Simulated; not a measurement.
# BrPtC7H4, r2SCAN: a self-consistent calculation at fixed positions

Program: an electronic-structure code (development build), plane waves with its own PAW datasets. The cell is disordered. It was generated, and needn't be a real material.

## Input

Lengths are in Å, energies in eV and positions fractional. Keys for the starting density, mixing and convergence are left out.

```yaml
crystal:
  lattice:
    - [6.66804, -0.003997, 0.547449]
    - [0.25537, 5.098468, 0.467172]
    - [-0.123608, -0.484455, 5.350048]
  atoms:
    - { symbol: Br, position: [0.713495, 0.815102, 0.431871] }
    - { symbol: Pt, position: [0.157578, 0.63071, 0.62237] }
    - { symbol: C, position: [0.511309, 0.386624, 0.280779] }
    - { symbol: C, position: [0.365751, 0.114065, 0.602834] }
    - { symbol: C, position: [0.851627, 0.517382, 0.013272] }
    - { symbol: H, position: [0.188743, 0.337006, 0.044769] }
    - { symbol: H, position: [0.821593, 0.366063, 0.644601] }
    - { symbol: C, position: [0.385233, 0.969478, 0.156836] }
    - { symbol: C, position: [0.033387, 0.141219, 0.425047] }
    - { symbol: H, position: [0.486383, 0.804068, 0.799482] }
    - { symbol: H, position: [0.3949, 0.558248, 0.972532] }
    - { symbol: C, position: [0.967526, 0.977428, 0.015327] }
    - { symbol: C, position: [0.644849, 0.134288, 0.870361] }
kpoints:
  mp_grid: { grid: [3, 4, 4], shift: [0.0, 0.5, 0.0] }
magnetization:
  spin_polarized: false
scf:
  occupations: { method: fermi_dirac }
  lower_state_search: "off"
hamiltonian:
  pseudopotentials: { kind: paw }
  xc: r2scan
basis:
  ecutwfc: 500
```

## Result

- Free energy: -17106.5441 eV per cell, -1315.8880 eV per atom (its zero depends on the PAW datasets)
- Energy extrapolated to zero smearing: -17106.4254 eV per cell
- Valence electrons: 57
- k-points at the start of the run: 24
- Spin: not polarised

Electrons near each atom are the smooth valence density's integral over a sphere (radii in Å: Br 1.40, Pt 1.40, C 1.06, H 0.66). The spheres may overlap, only waves up to 11 Å⁻¹ are summed, and the values aren't ionic charges.

| Atom | Electrons |
|---|---|
| Br 1 | 5.84 |
| Pt 2 | 16.41 |
| C 3 | 2.90 |
| C 4 | 2.93 |
| C 5 | 2.86 |
| H 6 | 0.41 |
| H 7 | 0.43 |
| C 8 | 2.89 |
| C 9 | 2.89 |
| H 10 | 0.43 |
| H 11 | 0.43 |
| C 12 | 2.88 |
| C 13 | 2.92 |

Long-wave Fourier components of the smooth valence density, as its integral over the cell times exp(-iG·r), in electrons:

| h k l | d, Å | Re | Im |
|---|---|---|---|
| 1 0 0 | 6.668 | 4.98 | -7.57 |
| 0 0 1 | 5.364 | -9.88 | 6.10 |
| 0 1 0 | 5.118 | -2.37 | 7.68 |
| 1 0 1 | 4.305 | 3.91 | 14.0 |
| 1 1 0 | 4.176 | -0.57 | 11.2 |
| 1 0 -1 | 4.065 | -10.7 | 2.86 |
| 1 -1 0 | 3.953 | -9.66 | -0.05 |
| 0 1 -1 | 3.709 | 9.26 | -1.23 |
| 0 1 1 | 3.697 | -0.89 | -11.9 |
| 1 1 1 | 3.351 | -8.02 | -5.56 |
| 2 0 0 | 3.334 | -2.36 | -7.27 |
| 1 1 -1 | 3.242 | 10.6 | -7.91 |
| 1 -1 1 | 3.241 | 1.68 | -15.6 |
| 1 -1 -1 | 3.127 | 4.97 | 8.70 |

This state isn't known to be the ground state.
